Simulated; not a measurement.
# Ge3SnBa4Pt4, a composed functional: a self-consistent calculation at fixed positions

Program: an electronic-structure code (development build), plane waves with its own PAW datasets. The cell is a crystal's, with a point defect. It was generated, and needn't be a real material.

## Input

Lengths are in Å, energies in eV and positions fractional. Keys for the starting density, mixing and convergence are left out.

```yaml
crystal:
  lattice:
    - [6.74717, 0.053094, -0.06302]
    - [0.053094, 6.749622, -0.076136]
    - [-0.06302, -0.076136, 6.714956]
  atoms:
    - { symbol: Ge, position: [0.857244, 0.837666, 0.840129] }
    - { symbol: Sn, position: [0.653234, 0.139757, 0.357275] }
    - { symbol: Ge, position: [0.345393, 0.677365, 0.177048] }
    - { symbol: Ge, position: [0.163735, 0.358891, 0.650218] }
    - { symbol: Ba, position: [0.125188, 0.140352, 0.151454] }
    - { symbol: Ba, position: [0.360621, 0.861734, 0.651644] }
    - { symbol: Ba, position: [0.64389, 0.357067, 0.861449] }
    - { symbol: Ba, position: [0.857776, 0.639593, 0.353151] }
    - { symbol: Pt, position: [0.418814, 0.40237, 0.417349] }
    - { symbol: Pt, position: [0.096224, 0.585019, 0.913742] }
    - { symbol: Pt, position: [0.930264, 0.106953, 0.586515] }
    - { symbol: Pt, position: [0.587444, 0.918688, 0.086669] }
kpoints:
  mp_grid: { grid: [3, 3, 3], shift: [0.5, 0.0, 0.0] }
magnetization:
  spin_polarized: false
scf:
  occupations: { method: fermi_dirac }
  lower_state_search: "off"
hamiltonian:
  pseudopotentials: { kind: paw }
  xc: { exchange: r2scan, correlation: pbesol }
basis:
  ecutwfc: 500
```

## Result

- Free energy: -93082.6592 eV per cell, -7756.8883 eV per atom (its zero depends on the PAW datasets)
- Energy extrapolated to zero smearing: -93082.6076 eV per cell
- Valence electrons: 168
- k-points at the start of the run: 14
- Spin: not polarised

Electrons near each atom are the smooth valence density's integral over a sphere (radii in Å: Ge 1.40, Sn 1.40, Ba 1.40, Pt 1.40). The spheres may overlap, only waves up to 11 Å⁻¹ are summed, and the values aren't ionic charges.

| Atom | Electrons |
|---|---|
| Ge 1 | 13.15 |
| Sn 2 | 12.89 |
| Ge 3 | 13.17 |
| Ge 4 | 13.41 |
| Ba 5 | 7.39 |
| Ba 6 | 7.40 |
| Ba 7 | 7.39 |
| Ba 8 | 7.39 |
| Pt 9 | 17.28 |
| Pt 10 | 17.20 |
| Pt 11 | 17.27 |
| Pt 12 | 17.28 |

Long-wave Fourier components of the smooth valence density, as its integral over the cell times exp(-iG·r), in electrons:

| h k l | d, Å | Re | Im |
|---|---|---|---|
| 0 1 0 | 6.748 | 0.61 | -0.40 |
| 1 0 0 | 6.746 | 0.95 | -2.54 |
| 0 0 1 | 6.713 | -2.54 | 0.12 |
| 0 1 -1 | 4.813 | -0.36 | 39.9 |
| 1 1 0 | 4.808 | -0.76 | 33.3 |
| 1 0 -1 | 4.803 | 0.15 | -33.7 |
| 1 -1 0 | 4.734 | -1.87 | 34.9 |
| 1 0 1 | 4.715 | 1.29 | 37.0 |
| 0 1 1 | 4.707 | 3.64 | 34.4 |
| 1 1 -1 | 3.964 | -16.9 | 8.05 |
| 1 -1 1 | 3.874 | -20.6 | 6.84 |
| 1 -1 -1 | 3.864 | -22.3 | -9.30 |
| 1 1 1 | 3.856 | -21.5 | -6.11 |
| 0 2 0 | 3.374 | 1.00 | 1.62 |

This state isn't known to be the ground state.
